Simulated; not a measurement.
# CdCl, PBE: a self-consistent calculation at fixed positions

Program: an electronic-structure code (development build), plane waves with its own PAW datasets. The cell is a known structure type with other elements put in, then strained and with its atoms displaced. It was generated, and needn't be a real material.

## Input

Lengths are in Å, energies in eV and positions fractional. Keys for the starting density, mixing and convergence are left out.

```yaml
crystal:
  lattice:
    - [-0.013522, 2.834733, 2.831999]
    - [2.783318, 0.001457, 2.81702]
    - [2.794812, 2.831248, -0.010037]
  atoms:
    - { symbol: Cd, position: [0.031648, 0.949615, 0.013182] }
    - { symbol: Cl, position: [0.605767, 0.450673, 0.406951] }
kpoints:
  mp_grid: { grid: [6, 6, 6], shift: [0.0, 0.5, 0.5] }
magnetization:
  spin_polarized: false
scf:
  occupations: { method: methfessel_paxton, width: 0.1178 }
  lower_state_search: "off"
hamiltonian:
  pseudopotentials: { kind: paw }
  xc: pbe
basis:
  ecutwfc: 420
```

## Result

- Free energy: -9334.4395 eV per cell, -4667.2197 eV per atom (its zero depends on the PAW datasets)
- Energy extrapolated to zero smearing: -9334.4399 eV per cell
- Valence electrons: 27
- k-points at the start of the run: 108
- Spin: not polarised

Electrons near each atom are the smooth valence density's integral over a sphere (radii in Å: Cd 1.40, Cl 1.28). The spheres may overlap, only waves up to 11 Å⁻¹ are summed, and the values aren't ionic charges.

| Atom | Electrons |
|---|---|
| Cd 1 | 18.69 |
| Cl 2 | 6.24 |

Long-wave Fourier components of the smooth valence density, as its integral over the cell times exp(-iG·r), in electrons:

| h k l | d, Å | Re | Im |
|---|---|---|---|
| 1 0 0 | 3.268 | 10.8 | -0.42 |
| 0 0 1 | 3.262 | 10.9 | -3.28 |
| 1 1 1 | 3.247 | 10.4 | -0.38 |
| 0 1 0 | 3.244 | 9.75 | 3.22 |
| 1 0 1 | 2.832 | 15.6 | -3.85 |
| 1 1 0 | 2.829 | 15.9 | 0.38 |
| 0 1 1 | 2.796 | 14.4 | 5.46 |
| 2 1 1 | 2.003 | 10.4 | -2.10 |
| 0 1 -1 | 2.000 | 9.87 | 3.24 |
| 1 0 -1 | 1.998 | 9.63 | -2.37 |
| 1 -1 0 | 1.990 | 8.79 | -5.67 |
| 1 1 2 | 1.989 | 10.1 | 0.54 |
| 1 2 1 | 1.980 | 9.75 | 3.84 |
| 2 1 0 | 1.710 | 7.07 | -0.01 |

This state isn't known to be the ground state.
